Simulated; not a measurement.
# PtRh, LDA: a self-consistent calculation at fixed positions

Program: an electronic-structure code (development build), plane waves with its own PAW datasets. The cell is a known structure type with other elements put in, at an estimated volume. It was generated, and needn't be a real material.

## Input

Lengths are in Å, energies in eV and positions fractional. Keys for the starting density, mixing and convergence are left out.

```yaml
crystal:
  lattice:
    - [0.0, 2.407542, 2.407542]
    - [2.407542, 0.0, 2.407542]
    - [2.407542, 2.407542, 0.0]
  atoms:
    - { symbol: Pt, position: [0.5, 0.5, 0.5] }
    - { symbol: Rh, position: [0.0, 0.0, 0.0] }
kpoints:
  mp_grid: { grid: [6, 6, 6], shift: [0.0, 0.0, 0.0] }
magnetization:
  spin_polarized: false
scf:
  occupations: { method: cold, width: 0.0743 }
  lower_state_search: "off"
hamiltonian:
  pseudopotentials: { kind: paw }
  xc: lda
basis:
  ecutwfc: 420
```

## Result

- Free energy: -18521.6272 eV per cell, -9260.8136 eV per atom (its zero depends on the PAW datasets)
- Energy extrapolated to zero smearing: -18521.6271 eV per cell
- Valence electrons: 35
- k-points at the start of the run: 16
- Spin: not polarised

Electrons near each atom are the smooth valence density's integral over a sphere (radii in Å: Pt 1.40, Rh 1.40). The spheres may overlap, only waves up to 11 Å⁻¹ are summed, and the values aren't ionic charges.

| Atom | Electrons |
|---|---|
| Pt 1 | 17.62 |
| Rh 2 | 17.00 |

Long-wave Fourier components of the smooth valence density, as its integral over the cell times exp(-iG·r), in electrons:

| h k l | d, Å | Re | Im |
|---|---|---|---|
| 0 0 1 | 2.780 | -0.06 | 0.00 |
| 0 1 0 | 2.780 | -0.06 | 0.00 |
| 1 0 0 | 2.780 | -0.06 | 0.00 |
| 1 1 1 | 2.780 | -0.06 | 0.00 |
| 0 1 1 | 2.408 | 17.0 | 0.00 |
| 1 0 1 | 2.408 | 17.0 | 0.00 |
| 1 1 0 | 2.408 | 17.0 | 0.00 |
| 0 1 -1 | 1.702 | 9.63 | 0.00 |
| 1 0 -1 | 1.702 | 9.63 | 0.00 |
| 1 1 2 | 1.702 | 9.63 | 0.00 |
| 1 -1 0 | 1.702 | 9.63 | 0.00 |
| 1 2 1 | 1.702 | 9.63 | 0.00 |
| 2 1 1 | 1.702 | 9.63 | 0.00 |
| 0 1 2 | 1.452 | 0.45 | 0.00 |

This state isn't known to be the ground state.
